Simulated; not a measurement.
# PdF5, r2SCAN: a self-consistent calculation at fixed positions

Program: an electronic-structure code (development build), plane waves with its own PAW datasets. The system is an isolated atom, molecule or cluster in a periodic box.

## Input

Lengths are in Å, energies in eV and positions fractional. Keys for the starting density, mixing and convergence are left out.

```yaml
crystal:
  lattice:
    - [13.765044, 0.0, 0.0]
    - [0.0, 13.765044, 0.0]
    - [0.0, 0.0, 13.765044]
  atoms:
    - { symbol: Pd, position: [0.5, 0.5, 0.5] }
    - { symbol: F, position: [0.636383212, 0.5, 0.5] }
    - { symbol: F, position: [0.431808394, 0.618111326, 0.5] }
    - { symbol: F, position: [0.431808394, 0.381888674, 0.5] }
    - { symbol: F, position: [0.5, 0.5, 0.636383212] }
    - { symbol: F, position: [0.5, 0.5, 0.363616788] }
kpoints:
  mp_grid: { grid: [1, 1, 1], shift: [0.0, 0.0, 0.0] }
magnetization:
  spin_polarized: false
scf:
  occupations: { method: gaussian, width: 0.0995 }
  lower_state_search: "off"
hamiltonian:
  pseudopotentials: { kind: paw }
  xc: r2scan
basis:
  ecutwfc: 500
```

## Result

- Free energy: -11024.3160 eV per cell, -1837.3860 eV per atom (its zero depends on the PAW datasets)
- Energy extrapolated to zero smearing: -11024.2600 eV per cell
- Valence electrons: 53
- k-points at the start of the run: 1
- Spin: not polarised

Electrons near each atom are the smooth valence density's integral over a sphere (radii in Å: Pd 1.40, F 0.96). The spheres may overlap, only waves up to 11 Å⁻¹ are summed, and the values aren't ionic charges.

| Atom | Electrons |
|---|---|
| Pd 1 | 17.96 |
| F 2 | 6.58 |
| F 3 | 6.58 |
| F 4 | 6.58 |
| F 5 | 6.65 |
| F 6 | 6.65 |

Long-wave Fourier components of the smooth valence density, as its integral over the cell times exp(-iG·r), in electrons:

| h k l | d, Å | Re | Im |
|---|---|---|---|
| 0 0 1 | 13.765 | -47.1 | 0.00 |
| 0 1 0 | 13.765 | -48.4 | 0.00 |
| 1 0 0 | 13.765 | -48.4 | -0.53 |
| 0 1 1 | 9.733 | 42.7 | 0.00 |
| 0 1 -1 | 9.733 | 42.7 | 0.00 |
| 1 0 1 | 9.733 | 42.7 | 0.52 |
| 1 0 -1 | 9.733 | 42.7 | 0.52 |
| 1 1 0 | 9.733 | 44.3 | -0.99 |
| 1 -1 0 | 9.733 | 44.3 | -0.99 |
| 1 1 1 | 7.947 | -38.7 | 0.98 |
| 1 1 -1 | 7.947 | -38.7 | 0.98 |
| 1 -1 1 | 7.947 | -38.7 | 0.98 |
| 1 -1 -1 | 7.947 | -38.7 | 0.98 |
| 0 0 2 | 6.883 | 33.8 | 0.00 |

This state isn't known to be the ground state.
